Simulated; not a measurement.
# YPb3, PBE: a self-consistent calculation at fixed positions

Program: an electronic-structure code (development build), plane waves with its own PAW datasets. The cell is a known structure type with other elements put in, at an estimated volume. It was generated, and needn't be a real material.

## Input

Lengths are in Å, energies in eV and positions fractional. Keys for the starting density, mixing and convergence are left out.

```yaml
crystal:
  lattice:
    - [4.845556, 0.0, 0.0]
    - [0.0, 4.845556, 0.0]
    - [0.0, 0.0, 4.845556]
  atoms:
    - { symbol: "Y", position: [0.0, 0.0, 0.0] }
    - { symbol: Pb, position: [0.0, 0.5, 0.5] }
    - { symbol: Pb, position: [0.5, 0.0, 0.5] }
    - { symbol: Pb, position: [0.5, 0.5, 0.0] }
kpoints:
  mp_grid: { grid: [4, 4, 4], shift: [0.0, 0.0, 0.0] }
magnetization:
  spin_polarized: false
scf:
  occupations: { method: gaussian, width: 0.1408 }
  lower_state_search: "off"
hamiltonian:
  pseudopotentials: { kind: paw }
  xc: pbe
basis:
  ecutwfc: 420
```

## Result

- Free energy: -39569.0169 eV per cell, -9892.2542 eV per atom (its zero depends on the PAW datasets)
- Energy extrapolated to zero smearing: -39569.0053 eV per cell
- Valence electrons: 53
- k-points at the start of the run: 10
- Spin: not polarised

Electrons near each atom are the smooth valence density's integral over a sphere (radii in Å: Y 1.40, Pb 1.40). The spheres may overlap, only waves up to 11 Å⁻¹ are summed, and the values aren't ionic charges.

| Atom | Electrons |
|---|---|
| Y 1 | 8.79 |
| Pb 2 | 12.06 |
| Pb 3 | 12.06 |
| Pb 4 | 12.06 |

Long-wave Fourier components of the smooth valence density, as its integral over the cell times exp(-iG·r), in electrons:

| h k l | d, Å | Re | Im |
|---|---|---|---|
| 0 0 1 | 4.846 | -2.87 | 0.00 |
| 0 1 0 | 4.846 | -2.87 | 0.00 |
| 1 0 0 | 4.846 | -2.87 | 0.00 |
| 0 1 1 | 3.426 | -2.60 | 0.00 |
| 0 1 -1 | 3.426 | -2.60 | 0.00 |
| 1 0 1 | 3.426 | -2.60 | 0.00 |
| 1 0 -1 | 3.426 | -2.60 | 0.00 |
| 1 1 0 | 3.426 | -2.60 | 0.00 |
| 1 -1 0 | 3.426 | -2.60 | 0.00 |
| 1 1 1 | 2.798 | 25.5 | 0.00 |
| 1 1 -1 | 2.798 | 25.5 | 0.00 |
| 1 -1 1 | 2.798 | 25.5 | 0.00 |
| 1 -1 -1 | 2.798 | 25.5 | 0.00 |
| 0 0 2 | 2.423 | 21.2 | 0.00 |

This state isn't known to be the ground state.
